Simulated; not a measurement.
# La4Ir4Si4, PBE: a self-consistent calculation at fixed positions

Program: an electronic-structure code (development build), plane waves with its own PAW datasets. The cell is a slab in vacuum. It was generated, and needn't be a real material.

## Input

Lengths are in Å, energies in eV and positions fractional. Keys for the starting density, mixing and convergence are left out.

```yaml
crystal:
  lattice:
    - [6.5097, 0.0, 0.0]
    - [-0.021506, 6.512228, 0.0]
    - [0.0, 0.0, 17.592225]
  atoms:
    - { symbol: La, position: [0.135915, 0.120831, 0.099236] }
    - { symbol: La, position: [0.343903, 0.84145, 0.280864] }
    - { symbol: La, position: [0.641655, 0.378651, 0.360368] }
    - { symbol: La, position: [0.860539, 0.61696, 0.180885] }
    - { symbol: Ir, position: [0.433162, 0.431432, 0.204197] }
    - { symbol: Ir, position: [0.079264, 0.57672, 0.017774] }
    - { symbol: Ir, position: [0.915926, 0.050458, 0.259191] }
    - { symbol: Ir, position: [0.562684, 0.966509, 0.069075] }
    - { symbol: Si, position: [0.86428, 0.856023, 0.355878] }
    - { symbol: Si, position: [0.672556, 0.179274, 0.155201] }
    - { symbol: Si, position: [0.348569, 0.68506, 0.086138] }
    - { symbol: Si, position: [0.148759, 0.323564, 0.289987] }
kpoints:
  mp_grid: { grid: [3, 3, 1], shift: [0.5, 0.5, 0.0] }
magnetization:
  spin_polarized: false
scf:
  occupations: { method: methfessel_paxton, width: 0.0196 }
  lower_state_search: "off"
hamiltonian:
  pseudopotentials: { kind: paw }
  xc: pbe
basis:
  ecutwfc: 420
```

## Result

- Free energy: -75285.1222 eV per cell, -6273.7602 eV per atom (its zero depends on the PAW datasets)
- Energy extrapolated to zero smearing: -75285.1219 eV per cell
- Valence electrons: 128
- k-points at the start of the run: 5
- Spin: not polarised

Electrons near each atom are the smooth valence density's integral over a sphere (radii in Å: La 1.40, Ir 1.40, Si 1.40). The spheres may overlap, only waves up to 11 Å⁻¹ are summed, and the values aren't ionic charges.

| Atom | Electrons |
|---|---|
| La 1 | 8.15 |
| La 2 | 8.14 |
| La 3 | 8.13 |
| La 4 | 8.17 |
| Ir 5 | 15.98 |
| Ir 6 | 15.81 |
| Ir 7 | 16.19 |
| Ir 8 | 16.07 |
| Si 9 | 3.45 |
| Si 10 | 3.77 |
| Si 11 | 3.61 |
| Si 12 | 3.29 |

Long-wave Fourier components of the smooth valence density, as its integral over the cell times exp(-iG·r), in electrons:

| h k l | d, Å | Re | Im |
|---|---|---|---|
| 0 0 1 | 17.592 | 42.1 | -88.0 |
| 0 0 2 | 8.796 | -20.8 | -27.2 |
| 0 1 0 | 6.512 | 0.99 | 0.16 |
| 1 0 0 | 6.510 | 0.33 | -0.25 |
| 0 1 1 | 6.107 | -6.58 | 4.00 |
| 0 1 -1 | 6.107 | 5.28 | 12.2 |
| 1 0 1 | 6.105 | 6.58 | -6.86 |
| 1 0 -1 | 6.105 | -1.50 | -14.2 |
| 0 0 3 | 5.864 | 12.1 | -0.20 |
| 0 1 2 | 5.234 | -1.84 | 8.75 |
| 0 1 -2 | 5.234 | -5.18 | 14.7 |
| 1 0 2 | 5.233 | -2.75 | -0.58 |
| 1 0 -2 | 5.233 | 9.80 | -13.0 |
| 1 -1 0 | 4.612 | -2.45 | 7.65 |

This state isn't known to be the ground state.
